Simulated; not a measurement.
# Mg2Pb2Li4, a composed functional: a self-consistent calculation at fixed positions

Program: an electronic-structure code (development build), plane waves with its own PAW datasets. The cell is strained, with displaced atoms. It was generated, and needn't be a real material.

## Input

Lengths are in Å, energies in eV and positions fractional. Keys for the starting density, mixing and convergence are left out.

```yaml
crystal:
  lattice:
    - [-3.387521, 0.005973, 3.396889]
    - [3.377541, -0.00662, 3.386909]
    - [-0.012593, 6.77613, -0.000646]
  atoms:
    - { symbol: Mg, position: [0.980858, 0.9749, 0.997236] }
    - { symbol: Mg, position: [0.475231, 0.477501, 0.471657] }
    - { symbol: Pb, position: [0.964159, 0.988972, 0.479753] }
    - { symbol: Pb, position: [0.461043, 0.51772, 0.031039] }
    - { symbol: Li, position: [0.923542, 0.553841, 0.230454] }
    - { symbol: Li, position: [0.508993, 0.878847, 0.714872] }
    - { symbol: Li, position: [0.034173, 0.582395, 0.697127] }
    - { symbol: Li, position: [0.531123, 0.999205, 0.246955] }
kpoints:
  mp_grid: { grid: [4, 4, 3], shift: [0.5, 0.0, 0.5] }
magnetization:
  spin_polarized: false
scf:
  occupations: { method: fermi_dirac }
  lower_state_search: "off"
hamiltonian:
  pseudopotentials: { kind: paw }
  xc:
    exchange: { pbe: { weight: 1.0, kappa: 1.247, mu: 0.1434 } }
    correlation: pbe
basis:
  ecutwfc: 420
```

## Result

- Free energy: -28201.0156 eV per cell, -3525.1270 eV per atom (its zero depends on the PAW datasets)
- Energy extrapolated to zero smearing: -28200.9810 eV per cell
- Valence electrons: 60
- k-points at the start of the run: 24
- Spin: not polarised

Electrons near each atom are the smooth valence density's integral over a sphere (radii in Å: Mg 1.40, Pb 1.40, Li 1.40). The spheres may overlap, only waves up to 11 Å⁻¹ are summed, and the values aren't ionic charges.

| Atom | Electrons |
|---|---|
| Mg 1 | 8.82 |
| Mg 2 | 8.90 |
| Pb 3 | 12.18 |
| Pb 4 | 12.15 |
| Li 5 | 2.93 |
| Li 6 | 2.79 |
| Li 7 | 2.85 |
| Li 8 | 2.90 |

Long-wave Fourier components of the smooth valence density, as the integral over the cell of the density times exp(-iG·r), in electrons:

| h k l | d, Å | Re | Im |
|---|---|---|---|
| 0 0 1 | 6.776 | -1.05 | -5.56 |
| 1 0 0 | 4.797 | -0.19 | 0.70 |
| 0 1 0 | 4.783 | -0.20 | 5.69 |
| 1 0 1 | 3.920 | -1.47 | 0.27 |
| 0 1 -1 | 3.913 | -1.55 | 0.38 |
| 1 0 -1 | 3.911 | -4.13 | -4.17 |
| 0 1 1 | 3.903 | -4.84 | 3.86 |
| 1 1 0 | 3.392 | 23.8 | 7.96 |
| 0 0 2 | 3.388 | 23.0 | -0.86 |
| 1 -1 0 | 3.382 | 24.5 | 3.85 |
| 1 1 -1 | 3.033 | -0.11 | 1.03 |
| 1 1 1 | 3.033 | 1.68 | -3.90 |
| 1 -1 1 | 3.031 | -0.78 | -2.53 |
| 1 -1 -1 | 3.022 | 1.39 | 4.03 |

This state isn't known to be the ground state.
